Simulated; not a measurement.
# O2As2Rb2, r2SCAN: a self-consistent calculation at fixed positions

Program: an electronic-structure code (development build), plane waves with its own PAW datasets. The cell is a known structure type with other elements put in, at an estimated volume. It was generated, and needn't be a real material.

## Input

Lengths are in Å, energies in eV and positions fractional. Keys for the starting density, mixing and convergence are left out.

```yaml
crystal:
  lattice:
    - [4.189406, 0.0, 0.0]
    - [0.0, 4.189406, 0.0]
    - [0.0, 0.0, 7.812172]
  atoms:
    - { symbol: O, position: [0.0, 0.0, 0.0] }
    - { symbol: O, position: [0.5, 0.5, 0.0] }
    - { symbol: As, position: [0.0, 0.5, 0.1764] }
    - { symbol: As, position: [0.5, 0.0, 0.8236] }
    - { symbol: Rb, position: [0.0, 0.5, 0.6414] }
    - { symbol: Rb, position: [0.5, 0.0, 0.3586] }
kpoints:
  mp_grid: { grid: [4, 4, 3], shift: [0.5, 0.5, 0.5] }
magnetization:
  spin_polarized: false
scf:
  occupations: { method: fermi_dirac, width: 0.0109 }
  lower_state_search: "off"
hamiltonian:
  pseudopotentials: { kind: paw }
  xc: r2scan
basis:
  ecutwfc: 500
```

## Result

- Free energy: -17415.2715 eV per cell, -2902.5452 eV per atom (its zero depends on the PAW datasets)
- Energy extrapolated to zero smearing: -17415.2687 eV per cell
- Valence electrons: 60
- k-points at the start of the run: 6
- Spin: not polarised

Electrons near each atom are the smooth valence density's integral over a sphere (radii in Å: O 0.95, As 1.40, Rb 1.40). The spheres may overlap, only waves up to 11 Å⁻¹ are summed, and the values aren't ionic charges.

| Atom | Electrons |
|---|---|
| O 1 | 5.34 |
| O 2 | 5.34 |
| As 3 | 13.59 |
| As 4 | 13.59 |
| Rb 5 | 7.51 |
| Rb 6 | 7.51 |

Long-wave Fourier components of the smooth valence density, as its integral over the cell times exp(-iG·r), in electrons:

| h k l | d, Å | Re | Im |
|---|---|---|---|
| 0 0 1 | 7.812 | 14.4 | 0.00 |
| 0 0 2 | 3.906 | -6.24 | 0.00 |
| 0 1 1 | 3.692 | 0.00 | 12.1 |
| 0 1 -1 | 3.692 | 0.00 | -12.1 |
| 1 0 1 | 3.692 | 0.00 | -12.1 |
| 1 0 -1 | 3.692 | 0.00 | 12.1 |
| 1 1 0 | 2.962 | -19.1 | 0.00 |
| 1 -1 0 | 2.962 | -19.1 | 0.00 |
| 0 1 2 | 2.857 | 0.00 | 22.8 |
| 0 1 -2 | 2.857 | 0.00 | -22.8 |
| 1 0 2 | 2.857 | 0.00 | -22.8 |
| 1 0 -2 | 2.857 | 0.00 | 22.8 |
| 1 1 1 | 2.770 | 4.76 | 0.00 |
| 1 1 -1 | 2.770 | 4.76 | 0.00 |

This state isn't known to be the ground state.
